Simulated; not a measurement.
# Cs2O4H6, r2SCAN: a self-consistent calculation at fixed positions

Program: an electronic-structure code (development build), plane waves with its own PAW datasets. The cell is disordered. It was generated, and needn't be a real material.

## Input

Lengths are in Å, energies in eV and positions fractional. Keys for the starting density, mixing and convergence are left out.

```yaml
crystal:
  lattice:
    - [5.500342, -0.315303, -0.470589]
    - [0.3017, 5.698568, 0.089101]
    - [-0.239317, -0.956056, 5.385627]
  atoms:
    - { symbol: Cs, position: [0.204087, 0.890724, 0.235154] }
    - { symbol: Cs, position: [0.699914, 0.34975, 0.952063] }
    - { symbol: O, position: [0.048024, 0.008904, 0.736439] }
    - { symbol: O, position: [0.211498, 0.412093, 0.372884] }
    - { symbol: O, position: [0.266931, 0.592207, 0.754094] }
    - { symbol: O, position: [0.670034, 0.15341, 0.415442] }
    - { symbol: H, position: [0.678896, 0.885107, 0.435672] }
    - { symbol: H, position: [0.97938, 0.742163, 0.645672] }
    - { symbol: H, position: [0.5257, 0.785875, 0.89468] }
    - { symbol: H, position: [0.582002, 0.626606, 0.501038] }
    - { symbol: H, position: [0.038591, 0.522177, 0.561722] }
    - { symbol: H, position: [0.487167, 0.359773, 0.378125] }
kpoints:
  mp_grid: { grid: [4, 3, 4], shift: [0.0, 0.5, 0.5] }
magnetization:
  spin_polarized: false
scf:
  occupations: { method: fermi_dirac }
  lower_state_search: "off"
hamiltonian:
  pseudopotentials: { kind: paw }
  xc: r2scan
basis:
  ecutwfc: 500
```

## Result

- Free energy: -13725.7037 eV per cell, -1143.8086 eV per atom (its zero depends on the PAW datasets)
- Energy extrapolated to zero smearing: -13725.5592 eV per cell
- Valence electrons: 48
- k-points at the start of the run: 24
- Spin: not polarised

Electrons near each atom are the smooth valence density's integral over a sphere (radii in Å: Cs 1.40, O 0.95, H 0.66). The spheres may overlap, only waves up to 11 Å⁻¹ are summed, and the values aren't ionic charges.

| Atom | Electrons |
|---|---|
| Cs 1 | 6.72 |
| Cs 2 | 6.70 |
| O 3 | 5.33 |
| O 4 | 5.36 |
| O 5 | 5.30 |
| O 6 | 5.41 |
| H 7 | 0.44 |
| H 8 | 0.48 |
| H 9 | 0.43 |
| H 10 | 0.48 |
| H 11 | 0.47 |
| H 12 | 0.45 |

Long-wave Fourier components of the smooth valence density, as its integral over the cell times exp(-iG·r), in electrons:

| h k l | d, Å | Re | Im |
|---|---|---|---|
| 0 1 0 | 5.631 | -0.45 | -3.72 |
| 1 0 0 | 5.490 | 2.12 | -6.64 |
| 0 0 1 | 5.364 | -5.36 | 0.54 |
| 0 1 -1 | 4.245 | 2.09 | 3.87 |
| 1 0 -1 | 4.089 | -0.04 | -1.11 |
| 1 -1 0 | 3.981 | -4.72 | 1.10 |
| 1 1 0 | 3.882 | 13.8 | 6.52 |
| 1 0 1 | 3.626 | -0.24 | 6.04 |
| 0 1 1 | 3.602 | -4.90 | 0.41 |
| 1 1 -1 | 3.489 | 3.59 | -14.3 |
| 1 -1 1 | 3.241 | -1.97 | -1.81 |
| 1 -1 -1 | 3.154 | 1.69 | -9.68 |
| 1 1 1 | 2.886 | 4.57 | -0.78 |
| 0 2 0 | 2.815 | 5.36 | 0.78 |

This state isn't known to be the ground state.
